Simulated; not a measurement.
# Yb2P2, PBE: a self-consistent calculation at fixed positions

Program: an electronic-structure code (development build), plane waves with its own PAW datasets. The cell matches entry 1539819 of the Crystallography Open Database, at 0.995 times its volume per atom.

## Input

Lengths are in Å, energies in eV and positions fractional. Keys for the starting density, mixing and convergence are left out.

```yaml
crystal:
  lattice:
    - [2.77079093, 2.77079093, 5.54158186]
    - [-2.77079093, 2.77079093, 0.0]
    - [2.77079093, 2.77079093, 0.0]
  atoms:
    - { symbol: Yb, position: [0.0, 0.5, 0.5] }
    - { symbol: Yb, position: [0.5, 0.0, 0.5] }
    - { symbol: P, position: [0.0, 0.0, 0.0] }
    - { symbol: P, position: [0.5, 0.5, 0.0] }
kpoints:
  mp_grid: { grid: [3, 5, 6], shift: [0.5, 0.0, 0.0] }
magnetization:
  spin_polarized: true
scf:
  occupations: { method: fermi_dirac }
hamiltonian:
  pseudopotentials: { kind: paw }
  xc: pbe
basis:
  ecutwfc: 420
```

## Result

- Free energy: -29106.2811 eV per cell, -7276.5703 eV per atom (its zero depends on the PAW datasets)
- Energy extrapolated to zero smearing: -29106.1411 eV per cell
- Valence electrons: 58
- k-points at the start of the run: 46 (the crystal's symmetry wasn't imposed)
- Spin: collinear, with every site's spin moment under 0.01 μB

Electrons near each atom are the smooth valence density's integral over a sphere (radii in Å: Yb 1.40, P 1.39). The spheres may overlap, only waves up to 11 Å⁻¹ are summed, and the values aren't ionic charges.

| Atom | Electrons |
|---|---|
| Yb 1 | 22.10 |
| Yb 2 | 22.10 |
| P 3 | 4.62 |
| P 4 | 4.62 |

Long-wave Fourier components of the smooth valence density, as its integral over the cell times exp(-iG·r), in electrons:

| h k l | d, Å | Re | Im |
|---|---|---|---|
| 0 0 1 | 3.199 | -29.8 | 0.00 |
| 1 1 0 | 3.199 | -29.8 | 0.00 |
| 1 -1 0 | 3.199 | -29.8 | 0.00 |
| 2 0 1 | 3.199 | -29.8 | 0.00 |
| 1 1 1 | 2.771 | 34.2 | 0.00 |
| 1 -1 1 | 2.771 | 34.2 | 0.00 |
| 2 0 0 | 2.771 | 34.1 | 0.00 |
| 0 2 0 | 1.959 | 23.6 | 0.00 |
| 1 1 -1 | 1.959 | 23.6 | 0.00 |
| 1 -1 -1 | 1.959 | 23.6 | 0.00 |
| 2 0 2 | 1.959 | 23.6 | 0.00 |
| 3 1 1 | 1.959 | 23.6 | 0.00 |
| 3 -1 1 | 1.959 | 23.6 | 0.00 |
| 0 2 1 | 1.671 | -19.1 | 0.00 |

This state isn't known to be the ground state.
